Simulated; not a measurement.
# MnCs2F6, r2SCAN: a self-consistent calculation at fixed positions

Program: an electronic-structure code (development build), plane waves with its own PAW datasets. The cell is a known structure type with other elements put in, at an estimated volume. It was generated, and needn't be a real material.

## Input

Lengths are in Å, energies in eV and positions fractional. Keys for the starting density, mixing and convergence are left out.

```yaml
crystal:
  lattice:
    - [0.0, 4.48543235, 4.48543235]
    - [4.48543235, 0.0, 4.48543235]
    - [4.48543235, 4.48543235, 0.0]
  atoms:
    - { symbol: Mn, position: [0.0, 0.0, 0.0], spin: 3.0 }
    - { symbol: Cs, position: [0.25, 0.25, 0.25] }
    - { symbol: Cs, position: [0.75, 0.75, 0.75] }
    - { symbol: F, position: [0.792231322, 0.207768678, 0.207768678] }
    - { symbol: F, position: [0.207768678, 0.792231322, 0.792231322] }
    - { symbol: F, position: [0.207768678, 0.792231322, 0.207768678] }
    - { symbol: F, position: [0.792231322, 0.207768678, 0.792231322] }
    - { symbol: F, position: [0.207768678, 0.207768678, 0.792231322] }
    - { symbol: F, position: [0.792231322, 0.792231322, 0.207768678] }
kpoints:
  mp_grid: { grid: [4, 4, 4], shift: [0.0, 0.0, 0.0] }
magnetization:
  spin_polarized: true
scf:
  occupations: { method: fermi_dirac }
hamiltonian:
  pseudopotentials: { kind: paw }
  xc: r2scan
basis:
  ecutwfc: 500
```

## Result

- Free energy: -20144.0276 eV per cell, -2238.2253 eV per atom (its zero depends on the PAW datasets)
- Energy extrapolated to zero smearing: -20144.0276 eV per cell
- Valence electrons: 75
- k-points at the start of the run: 8
- Spin: collinear
- Total spin moment of the cell: about 3.0 μB

Electrons near each atom are the smooth valence density's integral over a sphere (radii in Å: Mn 1.40, Cs 1.40, F 0.96). The spheres may overlap, only waves up to 11 Å⁻¹ are summed, and the values aren't ionic charges. The spin moments are the program's own, from other spheres that don't overlap.

| Atom | Electrons | Spin moment, μB |
|---|---|---|
| Mn 1 | 15.76 | 2.52 |
| Cs 2 | 6.68 | 0.00 |
| Cs 3 | 6.68 | 0.00 |
| F 4 | 6.71 | 0.02 |
| F 5 | 6.71 | 0.02 |
| F 6 | 6.71 | 0.02 |
| F 7 | 6.71 | 0.02 |
| F 8 | 6.71 | 0.02 |
| F 9 | 6.71 | 0.02 |

Long-wave Fourier components of the smooth valence density, as its integral over the cell times exp(-iG·r), in electrons:

| h k l | d, Å | Re | Im |
|---|---|---|---|
| 0 0 1 | 5.179 | 22.9 | 0.00 |
| 0 1 0 | 5.179 | 22.9 | 0.00 |
| 1 0 0 | 5.179 | 22.9 | 0.00 |
| 1 1 1 | 5.179 | 22.9 | 0.00 |
| 0 1 1 | 4.485 | 16.0 | 0.00 |
| 1 0 1 | 4.485 | 16.0 | 0.00 |
| 1 1 0 | 4.485 | 16.0 | 0.00 |
| 1 2 1 | 3.172 | 8.82 | 0.00 |
| 2 1 1 | 3.172 | 8.82 | 0.00 |
| 0 1 -1 | 3.172 | 8.82 | 0.00 |
| 1 0 -1 | 3.172 | 8.82 | 0.00 |
| 1 1 2 | 3.172 | 8.82 | 0.00 |
| 1 -1 0 | 3.172 | 8.82 | 0.00 |
| 0 1 2 | 2.705 | 7.44 | 0.00 |

This state isn't known to be the ground state.
